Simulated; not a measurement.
# O6F4K6, a composed functional: a self-consistent calculation at fixed positions

Program: an electronic-structure code (development build), plane waves with its own PAW datasets. The cell is a known structure type with other elements put in, at an estimated volume, with no exact symmetry. It was generated, and needn't be a real material.

## Input

Lengths are in Å, energies in eV and positions fractional. Keys for the starting density, mixing and convergence are left out.

```yaml
crystal:
  lattice:
    - [3.7099967, 2.20672533, 5.46504885]
    - [-3.8358001, 2.29034071, 5.51767665]
    - [0.00951122, -4.43010718, 5.46511965]
  atoms:
    - { symbol: O, position: [0.921303, 0.752562, 0.577801] }
    - { symbol: O, position: [0.57824, 0.920179, 0.751702] }
    - { symbol: O, position: [0.749893, 0.577819, 0.922387] }
    - { symbol: O, position: [0.078256, 0.249127, 0.419974] }
    - { symbol: O, position: [0.421454, 0.075808, 0.254441] }
    - { symbol: O, position: [0.251767, 0.423312, 0.075272] }
    - { symbol: F, position: [0.998462, 0.999352, 0.002224] }
    - { symbol: F, position: [0.502489, 0.499969, 0.498625] }
    - { symbol: K, position: [0.316024, 0.754458, 0.182719] }
    - { symbol: K, position: [0.183759, 0.317172, 0.750644] }
    - { symbol: K, position: [0.758431, 0.178782, 0.317952] }
    - { symbol: K, position: [0.68395, 0.25834, 0.808739] }
    - { symbol: K, position: [0.813555, 0.680304, 0.253735] }
    - { symbol: K, position: [0.24979, 0.817604, 0.68194] }
    - { symbol: F, position: [0.750291, 0.74967, 0.74854] }
    - { symbol: F, position: [0.248583, 0.251304, 0.247949] }
kpoints:
  mp_grid: { grid: [3, 3, 3], shift: [0.0, 0.5, 0.5] }
magnetization:
  spin_polarized: false
scf:
  occupations: { method: cold, width: 0.0506 }
  lower_state_search: "off"
hamiltonian:
  pseudopotentials: { kind: paw }
  xc: { exchange: { rpbe: 0.77, b88: 0.23 }, correlation: pbesol }
basis:
  ecutwfc: 420
```

## Result

- Free energy: -15914.9113 eV per cell, -994.6820 eV per atom (its zero depends on the PAW datasets)
- Energy extrapolated to zero smearing: -15914.9033 eV per cell
- Valence electrons: 118
- k-points at the start of the run: 14
- Spin: not polarised

Electrons near each atom are the smooth valence density's integral over a sphere (radii in Å: O 0.95, F 0.96, K 1.40). The spheres may overlap, only waves up to 11 Å⁻¹ are summed, and the values aren't ionic charges.

| Atom | Electrons |
|---|---|
| O 1 | 5.93 |
| O 2 | 5.94 |
| O 3 | 5.84 |
| O 4 | 5.93 |
| O 5 | 5.89 |
| O 6 | 5.85 |
| F 7 | 6.71 |
| F 8 | 6.71 |
| K 9 | 7.86 |
| K 10 | 7.86 |
| K 11 | 7.87 |
| K 12 | 7.86 |
| K 13 | 7.86 |
| K 14 | 7.86 |
| F 15 | 7.61 |
| F 16 | 7.56 |

Long-wave Fourier components of the smooth valence density, as its integral over the cell times exp(-iG·r), in electrons:

| h k l | d, Å | Re | Im |
|---|---|---|---|
| 0 1 0 | 6.184 | -0.10 | 0.21 |
| 0 0 1 | 6.170 | -0.52 | -0.02 |
| 1 0 0 | 6.034 | 0.30 | 0.21 |
| 1 1 1 | 5.482 | -0.65 | 0.08 |
| 1 1 0 | 5.203 | -8.36 | -1.04 |
| 0 1 1 | 5.124 | -8.88 | -0.54 |
| 1 0 1 | 5.122 | -8.76 | -1.01 |
| 0 1 -1 | 3.871 | 12.4 | 0.69 |
| 1 0 -1 | 3.798 | 13.0 | -0.20 |
| 1 -1 0 | 3.772 | 13.4 | 0.06 |
| 1 2 1 | 3.520 | 32.3 | -0.63 |
| 1 1 2 | 3.489 | 32.2 | -0.13 |
| 2 1 1 | 3.463 | 31.8 | -0.42 |
| 1 1 -1 | 3.277 | 0.21 | -0.05 |

This state isn't known to be the ground state.
